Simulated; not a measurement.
# SbMn2Na3Si6, r2SCAN: a self-consistent calculation at fixed positions

Program: an electronic-structure code (development build), plane waves with its own PAW datasets. The cell is a known structure type with other elements put in, at an estimated volume. It was generated, and needn't be a real material.

## Input

Lengths are in Å, energies in eV and positions fractional. Keys for the starting density, mixing and convergence are left out.

```yaml
crystal:
  lattice:
    - [2.9663145, 5.12448808, 0.0]
    - [2.9663145, -5.12448808, 0.0]
    - [2.00774755, 0.0, -5.83576004]
  atoms:
    - { symbol: Sb, position: [0.0, 0.0, 0.0] }
    - { symbol: Mn, position: [0.6664, 0.3336, 0.0] }
    - { symbol: Mn, position: [0.3336, 0.6664, 0.0] }
    - { symbol: Na, position: [0.5, 0.5, 0.5] }
    - { symbol: Na, position: [0.8328, 0.1672, 0.5] }
    - { symbol: Na, position: [0.1672, 0.8328, 0.5] }
    - { symbol: Si, position: [0.6316, 0.943, 0.2094] }
    - { symbol: Si, position: [0.057, 0.3684, 0.7906] }
    - { symbol: Si, position: [0.3684, 0.057, 0.7906] }
    - { symbol: Si, position: [0.943, 0.6316, 0.2094] }
    - { symbol: Si, position: [0.7579, 0.7579, 0.8039] }
    - { symbol: Si, position: [0.2421, 0.2421, 0.1961] }
kpoints:
  mp_grid: { grid: [4, 4, 3], shift: [0.5, 0.5, 0.0] }
magnetization:
  spin_polarized: false
scf:
  occupations: { method: gaussian, width: 0.0717 }
  lower_state_search: "off"
hamiltonian:
  pseudopotentials: { kind: paw }
  xc: r2scan
basis:
  ecutwfc: 500
```

## Result

- Free energy: -22588.3944 eV per cell, -1882.3662 eV per atom (its zero depends on the PAW datasets)
- Energy extrapolated to zero smearing: -22588.3811 eV per cell
- Valence electrons: 96
- k-points at the start of the run: 16
- Spin: not polarised

Electrons near each atom are the smooth valence density's integral over a sphere (radii in Å: Sb 1.40, Mn 1.40, Na 1.40, Si 1.40). The spheres may overlap, only waves up to 11 Å⁻¹ are summed, and the values aren't ionic charges.

| Atom | Electrons |
|---|---|
| Sb 1 | 14.75 |
| Mn 2 | 15.00 |
| Mn 3 | 15.00 |
| Na 4 | 8.70 |
| Na 5 | 8.75 |
| Na 6 | 8.75 |
| Si 7 | 3.81 |
| Si 8 | 3.81 |
| Si 9 | 3.81 |
| Si 10 | 3.81 |
| Si 11 | 3.87 |
| Si 12 | 3.87 |

Long-wave Fourier components of the smooth valence density, as its integral over the cell times exp(-iG·r), in electrons:

| h k l | d, Å | Re | Im |
|---|---|---|---|
| 0 0 1 | 5.836 | 20.3 | 0.00 |
| 1 -1 0 | 5.125 | 0.29 | 0.00 |
| 0 1 0 | 4.921 | 0.42 | 0.00 |
| 1 0 0 | 4.921 | 0.42 | 0.00 |
| 0 1 1 | 4.438 | -0.31 | 0.00 |
| 1 0 1 | 4.438 | -0.31 | 0.00 |
| 1 -1 1 | 3.851 | -0.70 | 0.00 |
| 1 -1 -1 | 3.851 | -0.70 | 0.00 |
| 0 1 -1 | 3.324 | -1.56 | 0.00 |
| 1 0 -1 | 3.324 | -1.56 | 0.00 |
| 1 1 1 | 2.927 | 9.61 | 0.00 |
| 0 0 2 | 2.918 | 43.8 | 0.00 |
| 1 -2 0 | 2.918 | 8.70 | 0.00 |
| 2 -1 0 | 2.918 | 8.70 | 0.00 |

This state isn't known to be the ground state.
